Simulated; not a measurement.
# Bi2Zn6, r2SCAN0: a self-consistent calculation at fixed positions

Program: an electronic-structure code (development build), plane waves with its own PAW datasets. The cell is a known structure type with other elements put in, then strained and with its atoms displaced. It was generated, and needn't be a real material.

## Input

Lengths are in Å, energies in eV and positions fractional. Keys for the starting density, mixing and convergence are left out.

```yaml
crystal:
  lattice:
    - [5.004626, 0.035086, 0.036282]
    - [0.035086, 4.983862, 0.027801]
    - [0.036282, 0.027801, 4.987177]
  atoms:
    - { symbol: Bi, position: [0.993295, 0.997237, 0.002701] }
    - { symbol: Bi, position: [0.486608, 0.524525, 0.50271] }
    - { symbol: Zn, position: [0.272073, 0.007807, 0.496251] }
    - { symbol: Zn, position: [0.485845, 0.761673, 0.000429] }
    - { symbol: Zn, position: [0.764145, 0.028332, 0.490885] }
    - { symbol: Zn, position: [0.519457, 0.240005, 0.004145] }
    - { symbol: Zn, position: [0.014271, 0.546136, 0.768331] }
    - { symbol: Zn, position: [0.983321, 0.514065, 0.239106] }
kpoints:
  mp_grid: { grid: [2, 2, 2], shift: [0, 0, 0] }
magnetization:
  spin_polarized: false
scf:
  occupations: { method: fermi_dirac }
hamiltonian:
  pseudopotentials: { kind: paw }
  xc: r2scan0
basis:
  ecutwfc: 500
```

## Result

The hybrid ran on the mesh above. Its free energy and density were then corrected to a 4×4×4 mesh, by adding the change that an r2SCAN run showed between the two meshes.

- Free energy: -44756.8786 eV per cell, -5594.6098 eV per atom (its zero depends on the PAW datasets)
- Valence electrons: 102
- k-points at the start of the run: 8
- Spin: not polarised

Electrons near each atom are the smooth valence density's integral over a sphere (radii in Å: Bi 1.40, Zn 1.40). The spheres may overlap, only waves up to 11 Å⁻¹ are summed, and the values aren't ionic charges.

| Atom | Electrons |
|---|---|
| Bi 1 | 13.16 |
| Bi 2 | 13.09 |
| Zn 3 | 11.49 |
| Zn 4 | 11.57 |
| Zn 5 | 11.48 |
| Zn 6 | 11.50 |
| Zn 7 | 11.54 |
| Zn 8 | 11.51 |

Long-wave Fourier components of the smooth valence density, as its integral over the cell times exp(-iG·r), in electrons:

| h k l | d, Å | Re | Im |
|---|---|---|---|
| 1 0 0 | 5.004 | -0.47 | 0.07 |
| 0 0 1 | 4.987 | 1.95 | -1.19 |
| 0 1 0 | 4.983 | 1.85 | 3.51 |
| 1 0 1 | 3.558 | 4.53 | 1.31 |
| 1 1 0 | 3.556 | 2.14 | 2.98 |
| 0 1 1 | 3.544 | -2.35 | 0.49 |
| 1 0 -1 | 3.507 | 0.14 | 1.49 |
| 1 -1 0 | 3.507 | -4.69 | -1.14 |
| 0 1 -1 | 3.506 | 1.84 | 1.84 |
| 1 1 1 | 2.920 | -4.25 | 2.00 |
| 1 -1 1 | 2.872 | -2.60 | -1.69 |
| 1 1 -1 | 2.871 | 1.20 | 0.93 |
| 1 -1 -1 | 2.865 | -2.81 | -1.98 |
| 2 0 0 | 2.502 | 27.7 | 4.71 |

This state isn't known to be the ground state.
